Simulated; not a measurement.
# Ge4Pt8, a composed functional: a self-consistent calculation at fixed positions

Program: an electronic-structure code (development build), plane waves with its own PAW datasets. The cell is a known structure type with other elements put in, then strained and with its atoms displaced. It was generated, and needn't be a real material.

## Input

Lengths are in Å, energies in eV and positions fractional. Keys for the starting density, mixing and convergence are left out.

```yaml
crystal:
  lattice:
    - [8.004627, 0.047907, 0.035647]
    - [0.034427, 5.719268, 0.011956]
    - [0.018836, 0.008791, 4.158997]
  atoms:
    - { symbol: Ge, position: [0.607159, 0.713701, 0.241149] }
    - { symbol: Ge, position: [0.395951, 0.296225, 0.744213] }
    - { symbol: Ge, position: [0.106388, 0.791022, 0.760259] }
    - { symbol: Ge, position: [0.884726, 0.211614, 0.255033] }
    - { symbol: Pt, position: [0.216998, 0.03829, 0.220709] }
    - { symbol: Pt, position: [0.80423, 0.984495, 0.741874] }
    - { symbol: Pt, position: [0.706416, 0.477608, 0.737743] }
    - { symbol: Pt, position: [0.291027, 0.531892, 0.25476] }
    - { symbol: Pt, position: [0.582397, 0.160377, 0.212841] }
    - { symbol: Pt, position: [0.432783, 0.849106, 0.750211] }
    - { symbol: Pt, position: [0.059215, 0.339001, 0.74667] }
    - { symbol: Pt, position: [0.942053, 0.654792, 0.275053] }
kpoints:
  mp_grid: { grid: [3, 3, 4], shift: [0.0, 0.5, 0.5] }
magnetization:
  spin_polarized: false
scf:
  occupations: { method: gaussian, width: 0.09 }
  lower_state_search: "off"
hamiltonian:
  pseudopotentials: { kind: paw }
  xc: { exchange: { rpw86: 0.19, slater: 0.81 }, correlation: pbe }
basis:
  ecutwfc: 420
```

## Result

- Free energy: -114745.9076 eV per cell, -9562.1590 eV per atom (its zero depends on the PAW datasets)
- Energy extrapolated to zero smearing: -114745.8948 eV per cell
- Valence electrons: 200
- k-points at the start of the run: 18
- Spin: not polarised

Electrons near each atom are the smooth valence density's integral over a sphere (radii in Å: Ge 1.40, Pt 1.40). The spheres may overlap, only waves up to 11 Å⁻¹ are summed, and the values aren't ionic charges.

| Atom | Electrons |
|---|---|
| Ge 1 | 13.12 |
| Ge 2 | 13.11 |
| Ge 3 | 13.14 |
| Ge 4 | 13.30 |
| Pt 5 | 16.91 |
| Pt 6 | 17.03 |
| Pt 7 | 16.97 |
| Pt 8 | 16.93 |
| Pt 9 | 17.07 |
| Pt 10 | 17.03 |
| Pt 11 | 17.03 |
| Pt 12 | 17.05 |

Long-wave Fourier components of the smooth valence density, as its integral over the cell times exp(-iG·r), in electrons:

| h k l | d, Å | Re | Im |
|---|---|---|---|
| 1 0 0 | 8.004 | 1.11 | 1.38 |
| 0 1 0 | 5.719 | 0.07 | -1.97 |
| 1 1 0 | 4.680 | -1.99 | -0.04 |
| 1 -1 0 | 4.627 | -7.54 | 0.79 |
| 0 0 1 | 4.159 | 1.68 | 0.70 |
| 2 0 0 | 4.002 | -0.91 | 1.12 |
| 1 0 1 | 3.704 | -5.49 | -1.71 |
| 1 0 -1 | 3.677 | -2.43 | -3.65 |
| 0 1 1 | 3.370 | 5.91 | -1.33 |
| 0 1 -1 | 3.357 | 5.14 | -3.31 |
| 2 1 0 | 3.297 | 3.71 | 5.02 |
| 2 -1 0 | 3.261 | -7.23 | -0.96 |
| 1 1 1 | 3.122 | 4.77 | 0.77 |
| 1 -1 1 | 3.096 | -2.04 | 0.23 |

This state isn't known to be the ground state.
